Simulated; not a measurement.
# Yb2Cu2Si2, PBE: a self-consistent calculation at fixed positions

Program: an electronic-structure code (development build), plane waves with its own PAW datasets. The cell is strained, with displaced atoms. It was generated, and needn't be a real material.

## Input

Lengths are in Å, energies in eV and positions fractional. Keys for the starting density, mixing and convergence are left out.

```yaml
crystal:
  lattice:
    - [2.036833, 3.564059, 0.00941]
    - [-2.052843, 3.573302, 0.007177]
    - [0.003867, 0.016579, 7.124032]
  atoms:
    - { symbol: Yb, position: [0.032465, 0.969471, 0.945633], spin: 1.0 }
    - { symbol: Yb, position: [0.058607, 0.949236, 0.497828], spin: -1.0 }
    - { symbol: Cu, position: [0.205914, 0.384415, 0.286313], spin: 1.0 }
    - { symbol: Cu, position: [0.758103, 0.673292, 0.722386], spin: -1.0 }
    - { symbol: Si, position: [0.44676, 0.289592, 0.769928] }
    - { symbol: Si, position: [0.651782, 0.687667, 0.285948] }
kpoints:
  mp_grid: { grid: [5, 5, 3], shift: [0.5, 0.0, 0.0] }
magnetization:
  spin_polarized: true
scf:
  occupations: { method: gaussian, width: 0.0119 }
hamiltonian:
  pseudopotentials: { kind: paw }
  xc: pbe
basis:
  ecutwfc: 420
```

## Result

- Free energy: -42111.8038 eV per cell, -7018.6340 eV per atom (its zero depends on the PAW datasets)
- Energy extrapolated to zero smearing: -42111.8037 eV per cell
- Valence electrons: 94
- k-points at the start of the run: 38
- Spin: collinear
- Total spin moment of the cell: about -0.2 μB

Electrons near each atom are the smooth valence density's integral over a sphere (radii in Å: Yb 1.40, Cu 1.40, Si 1.40). The spheres may overlap, only waves up to 11 Å⁻¹ are summed, and the values aren't ionic charges. The spin moments are the program's own, from other spheres that don't overlap.

| Atom | Electrons | Spin moment, μB |
|---|---|---|
| Yb 1 | 22.28 | -0.07 |
| Yb 2 | 22.38 | -0.07 |
| Cu 3 | 18.99 | -0.01 |
| Cu 4 | 18.97 | -0.01 |
| Si 5 | 3.79 | -0.01 |
| Si 6 | 3.87 | -0.01 |

Long-wave Fourier components of the smooth valence density, as its integral over the cell times exp(-iG·r), in electrons:

| h k l | d, Å | Re | Im |
|---|---|---|---|
| 0 0 1 | 7.124 | -8.80 | 7.37 |
| 1 1 0 | 3.569 | 7.65 | 1.08 |
| 0 0 2 | 3.562 | 0.15 | 14.7 |
| 0 1 0 | 3.555 | 14.8 | 12.5 |
| 1 0 0 | 3.542 | 36.9 | -8.72 |
| 1 1 1 | 3.197 | 15.9 | 5.34 |
| 1 1 -1 | 3.185 | -7.19 | -4.60 |
| 0 1 1 | 3.183 | -17.9 | 6.84 |
| 0 1 -1 | 3.179 | 24.6 | -12.4 |
| 1 0 1 | 3.175 | -27.5 | 4.85 |
| 1 0 -1 | 3.167 | 24.9 | 1.67 |
| 1 1 2 | 2.527 | 42.9 | 6.45 |
| 0 1 2 | 2.518 | 45.8 | 10.6 |
| 1 0 2 | 2.515 | 33.4 | 1.63 |

This state isn't known to be the ground state.
